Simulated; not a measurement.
# Pb4Br3Cl, a composed functional: a self-consistent calculation at fixed positions

Program: an electronic-structure code (development build), plane waves with its own PAW datasets. The cell is a known structure type with other elements put in, then strained and with its atoms displaced. It was generated, and needn't be a real material.

## Input

Lengths are in Å, energies in eV and positions fractional. Keys for the starting density, mixing and convergence are left out.

```yaml
crystal:
  lattice:
    - [6.957317, 0.065262, 0.368947]
    - [0.065262, 6.384318, -0.191665]
    - [0.368947, -0.191665, 6.554807]
  atoms:
    - { symbol: Pb, position: [0.995536, 0.996428, 0.007267] }
    - { symbol: Pb, position: [0.504383, 0.504313, 0.004461] }
    - { symbol: Pb, position: [0.504358, 0.000414, 0.502367] }
    - { symbol: Pb, position: [0.998298, 0.505398, 0.502156] }
    - { symbol: Br, position: [0.002732, 0.505643, 0.997774] }
    - { symbol: Br, position: [0.999779, 0.002113, 0.500323] }
    - { symbol: Br, position: [0.498081, 0.002691, 0.004329] }
    - { symbol: Cl, position: [0.498596, 0.502456, 0.503072] }
kpoints:
  mp_grid: { grid: [3, 3, 3], shift: [0.0, 0.0, 0.0] }
magnetization:
  spin_polarized: false
scf:
  occupations: { method: fermi_dirac }
  lower_state_search: "off"
hamiltonian:
  pseudopotentials: { kind: paw }
  xc: { exchange: { pbe: 0.51, rpw86: 0.49 }, correlation: pbe }
basis:
  ecutwfc: 420
```

## Result

- Free energy: -57280.5892 eV per cell, -7160.0737 eV per atom (its zero depends on the PAW datasets)
- Energy extrapolated to zero smearing: -57280.4936 eV per cell
- Valence electrons: 84
- k-points at the start of the run: 14
- Spin: not polarised

Electrons near each atom are the smooth valence density's integral over a sphere (radii in Å: Pb 1.40, Br 1.40, Cl 1.28). The spheres may overlap, only waves up to 11 Å⁻¹ are summed, and the values aren't ionic charges.

| Atom | Electrons |
|---|---|
| Pb 1 | 11.80 |
| Pb 2 | 11.77 |
| Pb 3 | 11.77 |
| Pb 4 | 11.78 |
| Br 5 | 5.99 |
| Br 6 | 5.99 |
| Br 7 | 5.99 |
| Cl 8 | 6.11 |

Long-wave Fourier components of the smooth valence density, as its integral over the cell times exp(-iG·r), in electrons:

| h k l | d, Å | Re | Im |
|---|---|---|---|
| 1 0 0 | 6.924 | -0.26 | 0.91 |
| 0 0 1 | 6.517 | -0.30 | -0.48 |
| 0 1 0 | 6.375 | -0.29 | 1.07 |
| 1 0 1 | 5.029 | 0.44 | -0.01 |
| 1 1 0 | 4.748 | 0.45 | 0.70 |
| 0 1 -1 | 4.702 | 0.46 | 0.73 |
| 1 -1 0 | 4.633 | 0.50 | -0.18 |
| 1 0 -1 | 4.505 | 0.47 | 0.17 |
| 0 1 1 | 4.424 | 0.50 | -0.20 |
| 1 -1 1 | 4.006 | 20.2 | -0.95 |
| 1 1 1 | 3.894 | 19.8 | -1.00 |
| 1 1 -1 | 3.784 | 19.6 | 0.56 |
| 1 -1 -1 | 3.582 | 18.9 | 0.62 |
| 2 0 0 | 3.462 | 48.5 | -0.23 |

This state isn't known to be the ground state.
